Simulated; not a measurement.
# Pd2Rb4Br12, a composed functional: a self-consistent calculation at fixed positions

Program: an electronic-structure code (development build), plane waves with its own PAW datasets. The cell is disordered. It was generated, and needn't be a real material.

## Input

Lengths are in Å, energies in eV and positions fractional. Keys for the starting density, mixing and convergence are left out.

```yaml
crystal:
  lattice:
    - [7.632152, -0.657177, -1.820551]
    - [-0.435884, 9.298218, 0.115094]
    - [-0.316196, -0.91104, 7.645653]
  atoms:
    - { symbol: Pd, position: [0.110271, 0.640719, 0.899748] }
    - { symbol: Pd, position: [0.937769, 0.196944, 0.579359] }
    - { symbol: Rb, position: [0.727825, 0.329995, 0.185794] }
    - { symbol: Rb, position: [0.812915, 0.911707, 0.158776] }
    - { symbol: Rb, position: [0.43691, 0.603256, 0.671421] }
    - { symbol: Rb, position: [0.414005, 0.945087, 0.392074] }
    - { symbol: Br, position: [0.37664, 0.891672, 0.941861] }
    - { symbol: Br, position: [0.202687, 0.517909, 0.22854] }
    - { symbol: Br, position: [0.063493, 0.707311, 0.423783] }
    - { symbol: Br, position: [0.449427, 0.144939, 0.794594] }
    - { symbol: Br, position: [0.298178, 0.248075, 0.225862] }
    - { symbol: Br, position: [0.824225, 0.567033, 0.5744] }
    - { symbol: Br, position: [0.810094, 0.865492, 0.716523] }
    - { symbol: Br, position: [0.570695, 0.63705, 0.290958] }
    - { symbol: Br, position: [0.13044, 0.962169, 0.656504] }
    - { symbol: Br, position: [0.713222, 0.345968, 0.746349] }
    - { symbol: Br, position: [0.279538, 0.358783, 0.908972] }
    - { symbol: Br, position: [0.985594, 0.176871, 0.955103] }
kpoints:
  mp_grid: { grid: [3, 2, 3], shift: [0.0, 0.5, 0.5] }
magnetization:
  spin_polarized: false
scf:
  occupations: { method: fermi_dirac, width: 0.0107 }
  lower_state_search: "off"
hamiltonian:
  pseudopotentials: { kind: paw }
  xc: { exchange: rpbe, correlation: pbe }
basis:
  ecutwfc: 420
```

## Result

- Free energy: -60532.0443 eV per cell, -3362.8914 eV per atom (its zero depends on the PAW datasets)
- Energy extrapolated to zero smearing: -60532.0402 eV per cell
- Valence electrons: 156
- k-points at the start of the run: 9
- Spin: not polarised

Electrons near each atom are the smooth valence density's integral over a sphere (radii in Å: Pd 1.40, Rb 1.40, Br 1.40). The spheres may overlap, only waves up to 11 Å⁻¹ are summed, and the values aren't ionic charges.

| Atom | Electrons |
|---|---|
| Pd 1 | 16.91 |
| Pd 2 | 16.95 |
| Rb 3 | 7.48 |
| Rb 4 | 7.47 |
| Rb 5 | 7.49 |
| Rb 6 | 7.48 |
| Br 7 | 6.11 |
| Br 8 | 6.02 |
| Br 9 | 6.07 |
| Br 10 | 6.04 |
| Br 11 | 6.10 |
| Br 12 | 6.05 |
| Br 13 | 6.08 |
| Br 14 | 6.12 |
| Br 15 | 6.07 |
| Br 16 | 6.01 |
| Br 17 | 6.07 |
| Br 18 | 6.04 |

Long-wave Fourier components of the smooth valence density, as its integral over the cell times exp(-iG·r), in electrons:

| h k l | d, Å | Re | Im |
|---|---|---|---|
| 0 1 0 | 9.132 | -4.57 | -0.82 |
| 1 0 0 | 7.500 | 19.0 | -6.99 |
| 0 0 1 | 7.365 | -0.63 | 18.4 |
| 1 -1 0 | 6.331 | -11.5 | 8.43 |
| 0 1 -1 | 6.185 | -8.51 | 0.59 |
| 1 0 -1 | 6.179 | -5.26 | -28.5 |
| 1 1 0 | 5.377 | 11.0 | 1.76 |
| 0 1 1 | 5.367 | -4.69 | 4.21 |
| 1 -1 -1 | 5.154 | -8.54 | 3.52 |
| 1 1 -1 | 5.082 | -9.96 | 14.5 |
| 1 0 1 | 4.651 | -0.27 | -1.50 |
| 0 2 0 | 4.566 | -12.6 | -14.4 |
| 1 -1 1 | 4.512 | -5.81 | -7.36 |
| 1 -2 0 | 4.222 | -1.49 | 10.1 |

This state isn't known to be the ground state.
